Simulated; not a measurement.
# O2Zn2I2, PBE: a self-consistent calculation at fixed positions

Program: an electronic-structure code (development build), plane waves with its own PAW datasets. The cell is a known structure type with other elements put in, then strained and with its atoms displaced. It was generated, and needn't be a real material.

## Input

Lengths are in Å, energies in eV and positions fractional. Keys for the starting density, mixing and convergence are left out.

```yaml
crystal:
  lattice:
    - [3.858775, -0.077212, -0.027451]
    - [-0.077212, 3.938041, 0.066141]
    - [-0.062295, 0.150094, 8.581598]
  atoms:
    - { symbol: O, position: [0.007164, 0.007548, 0.994095] }
    - { symbol: O, position: [0.493432, 0.523289, 0.007723] }
    - { symbol: Zn, position: [0.008418, 0.50585, 0.134299] }
    - { symbol: Zn, position: [0.468486, 0.024787, 0.873582] }
    - { symbol: I, position: [0.003378, 0.491172, 0.662348] }
    - { symbol: I, position: [0.492867, 0.966427, 0.317953] }
kpoints:
  mp_grid: { grid: [5, 5, 2], shift: [0.5, 0.0, 0.5] }
magnetization:
  spin_polarized: false
scf:
  occupations: { method: cold, width: 0.0529 }
  lower_state_search: "off"
hamiltonian:
  pseudopotentials: { kind: paw }
  xc: pbe
basis:
  ecutwfc: 420
```

## Result

- Free energy: -22795.0213 eV per cell, -3799.1702 eV per atom (its zero depends on the PAW datasets)
- Energy extrapolated to zero smearing: -22795.0221 eV per cell
- Valence electrons: 70
- k-points at the start of the run: 25
- Spin: not polarised

Electrons near each atom are the smooth valence density's integral over a sphere (radii in Å: O 0.95, Zn 1.40, I 1.40). The spheres may overlap, only waves up to 11 Å⁻¹ are summed, and the values aren't ionic charges.

| Atom | Electrons |
|---|---|
| O 1 | 5.44 |
| O 2 | 5.43 |
| Zn 3 | 10.89 |
| Zn 4 | 10.93 |
| I 5 | 14.97 |
| I 6 | 15.00 |

Long-wave Fourier components of the smooth valence density, as its integral over the cell times exp(-iG·r), in electrons:

| h k l | d, Å | Re | Im |
|---|---|---|---|
| 0 0 1 | 8.577 | 12.3 | -1.36 |
| 0 0 2 | 4.289 | -5.03 | -1.82 |
| 0 1 0 | 3.934 | -0.34 | 1.27 |
| 1 0 0 | 3.856 | 0.19 | -3.59 |
| 0 1 1 | 3.623 | 5.76 | -7.59 |
| 1 0 -1 | 3.535 | -2.11 | -9.19 |
| 0 1 -1 | 3.531 | -2.39 | 5.52 |
| 1 0 1 | 3.500 | -0.80 | 5.84 |
| 0 1 2 | 2.949 | -1.43 | 32.6 |
| 1 0 -2 | 2.887 | -0.13 | 31.5 |
| 0 0 3 | 2.859 | 14.7 | 4.36 |
| 0 1 -2 | 2.851 | -0.60 | -33.2 |
| 1 0 2 | 2.849 | 2.48 | -31.0 |
| 1 -1 0 | 2.809 | -26.0 | 0.41 |

This state isn't known to be the ground state.
